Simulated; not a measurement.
# Li4Ag2Al2, a composed functional: a self-consistent calculation at fixed positions

Program: an electronic-structure code (development build), plane waves with its own PAW datasets. The cell is strained, with displaced atoms. It was generated, and needn't be a real material.

## Input

Lengths are in Å, energies in eV and positions fractional. Keys for the starting density, mixing and convergence are left out.

```yaml
crystal:
  lattice:
    - [-3.344397, 6.529338, 3.08134]
    - [3.286803, -0.122875, 3.269495]
    - [3.199623, 3.210129, -0.035695]
  atoms:
    - { symbol: Li, position: [0.254424, 0.831756, 0.442398] }
    - { symbol: Li, position: [0.813217, 0.317286, 0.497424] }
    - { symbol: Ag, position: [0.394591, 0.102282, 0.710058] }
    - { symbol: Ag, position: [0.868193, 0.647151, 0.751517] }
    - { symbol: Al, position: [0.047295, 0.000215, 0.958417] }
    - { symbol: Al, position: [0.511944, 0.471072, 0.949] }
    - { symbol: Li, position: [0.138177, 0.36086, 0.220109] }
    - { symbol: Li, position: [0.583766, 0.896261, 0.263623] }
kpoints:
  mp_grid: { grid: [3, 5, 5], shift: [0.5, 0.0, 0.0] }
magnetization:
  spin_polarized: false
scf:
  occupations: { method: fermi_dirac }
  lower_state_search: "off"
hamiltonian:
  pseudopotentials: { kind: paw }
  xc: { exchange: r2scan, correlation: pbe }
basis:
  ecutwfc: 500
```

## Result

- Free energy: -17108.8591 eV per cell, -2138.6074 eV per atom (its zero depends on the PAW datasets)
- Energy extrapolated to zero smearing: -17108.8206 eV per cell
- Valence electrons: 56
- k-points at the start of the run: 38
- Spin: not polarised

Electrons near each atom are the smooth valence density's integral over a sphere (radii in Å: Li 1.40, Ag 1.40, Al 1.40). The spheres may overlap, only waves up to 11 Å⁻¹ are summed, and the values aren't ionic charges.

| Atom | Electrons |
|---|---|
| Li 1 | 2.78 |
| Li 2 | 2.74 |
| Ag 3 | 18.15 |
| Ag 4 | 18.08 |
| Al 5 | 1.91 |
| Al 6 | 1.97 |
| Li 7 | 2.73 |
| Li 8 | 2.71 |

Long-wave Fourier components of the smooth valence density, as the integral over the cell of the density times exp(-iG·r), in electrons:

| h k l | d, Å | Re | Im |
|---|---|---|---|
| 1 0 0 | 7.458 | -1.71 | 0.72 |
| 0 1 0 | 3.984 | 3.50 | 2.31 |
| 1 0 1 | 3.932 | -0.72 | 0.88 |
| 0 1 1 | 3.893 | -6.39 | 3.65 |
| 1 -1 0 | 3.876 | -3.55 | -26.4 |
| 0 0 1 | 3.740 | -5.36 | 24.2 |
| 2 0 0 | 3.729 | 1.25 | 25.4 |
| 1 1 1 | 3.686 | 0.26 | -21.8 |
| 2 0 1 | 3.265 | -25.9 | -2.84 |
| 1 -1 -1 | 3.256 | -23.3 | 3.37 |
| 1 1 0 | 3.238 | -26.2 | -1.81 |
| 2 -1 0 | 3.070 | 5.74 | 3.92 |
| 1 0 -1 | 2.959 | 5.04 | 2.27 |
| 2 1 1 | 2.922 | -2.81 | -1.28 |

This state isn't known to be the ground state.
